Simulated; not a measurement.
# Hg2Rb2I6, PBE: a self-consistent calculation at fixed positions

Program: an electronic-structure code (development build), plane waves with its own PAW datasets. The cell is a known structure type with other elements put in, then strained and with its atoms displaced. It was generated, and needn't be a real material.

## Input

Lengths are in Å, energies in eV and positions fractional. Keys for the starting density, mixing and convergence are left out.

```yaml
crystal:
  lattice:
    - [3.283636, 4.190163, 5.754416]
    - [3.225239, -3.858376, 5.564821]
    - [8.851354, 0.064235, -0.245508]
  atoms:
    - { symbol: Hg, position: [0.978851, 0.011939, 0.994533] }
    - { symbol: Hg, position: [0.522256, 0.452706, 0.528448] }
    - { symbol: Rb, position: [0.778694, 0.691559, 0.755683] }
    - { symbol: Rb, position: [0.271907, 0.286965, 0.249164] }
    - { symbol: I, position: [0.233162, 0.782075, 0.19013] }
    - { symbol: I, position: [0.196577, 0.745544, 0.799212] }
    - { symbol: I, position: [0.707555, 0.197221, 0.817813] }
    - { symbol: I, position: [0.794591, 0.303193, 0.159422] }
    - { symbol: I, position: [0.739036, 0.694305, 0.382622] }
    - { symbol: I, position: [0.281727, 0.271774, 0.657953] }
kpoints:
  mp_grid: { grid: [3, 3, 3], shift: [0.0, 0.0, 0.0] }
magnetization:
  spin_polarized: false
scf:
  occupations: { method: fermi_dirac }
  lower_state_search: "off"
hamiltonian:
  pseudopotentials: { kind: paw }
  xc: pbe
basis:
  ecutwfc: 420
```

## Result

- Free energy: -79244.8824 eV per cell, -7924.4882 eV per atom (its zero depends on the PAW datasets)
- Energy extrapolated to zero smearing: -79244.8817 eV per cell
- Valence electrons: 160
- k-points at the start of the run: 14
- Spin: not polarised

Electrons near each atom are the smooth valence density's integral over a sphere (radii in Å: Hg 1.40, Rb 1.40, I 1.40). The spheres may overlap, only waves up to 11 Å⁻¹ are summed, and the values aren't ionic charges.

| Atom | Electrons |
|---|---|
| Hg 1 | 18.71 |
| Hg 2 | 18.69 |
| Rb 3 | 7.45 |
| Rb 4 | 7.45 |
| I 5 | 15.16 |
| I 6 | 15.15 |
| I 7 | 15.18 |
| I 8 | 15.16 |
| I 9 | 15.13 |
| I 10 | 15.21 |

Long-wave Fourier components of the smooth valence density, as its integral over the cell times exp(-iG·r), in electrons:

| h k l | d, Å | Re | Im |
|---|---|---|---|
| 0 0 1 | 7.795 | 5.94 | 7.86 |
| 1 0 0 | 6.743 | 3.08 | 4.84 |
| 0 1 0 | 6.441 | -8.22 | -6.13 |
| 1 1 1 | 6.251 | 13.2 | 1.13 |
| 1 0 1 | 5.954 | 45.3 | -4.75 |
| 0 1 1 | 5.811 | 47.8 | 1.91 |
| 1 1 0 | 5.743 | 46.1 | 7.38 |
| 1 0 -1 | 4.532 | 29.7 | 6.26 |
| 0 1 -1 | 4.407 | 26.0 | -4.93 |
| 1 1 2 | 4.312 | 8.20 | -13.2 |
| 1 -1 0 | 4.020 | 14.2 | -17.3 |
| 2 1 1 | 3.906 | 15.9 | -7.32 |
| 0 0 2 | 3.898 | -18.0 | -6.05 |
| 1 0 2 | 3.854 | -24.6 | 18.9 |

This state isn't known to be the ground state.
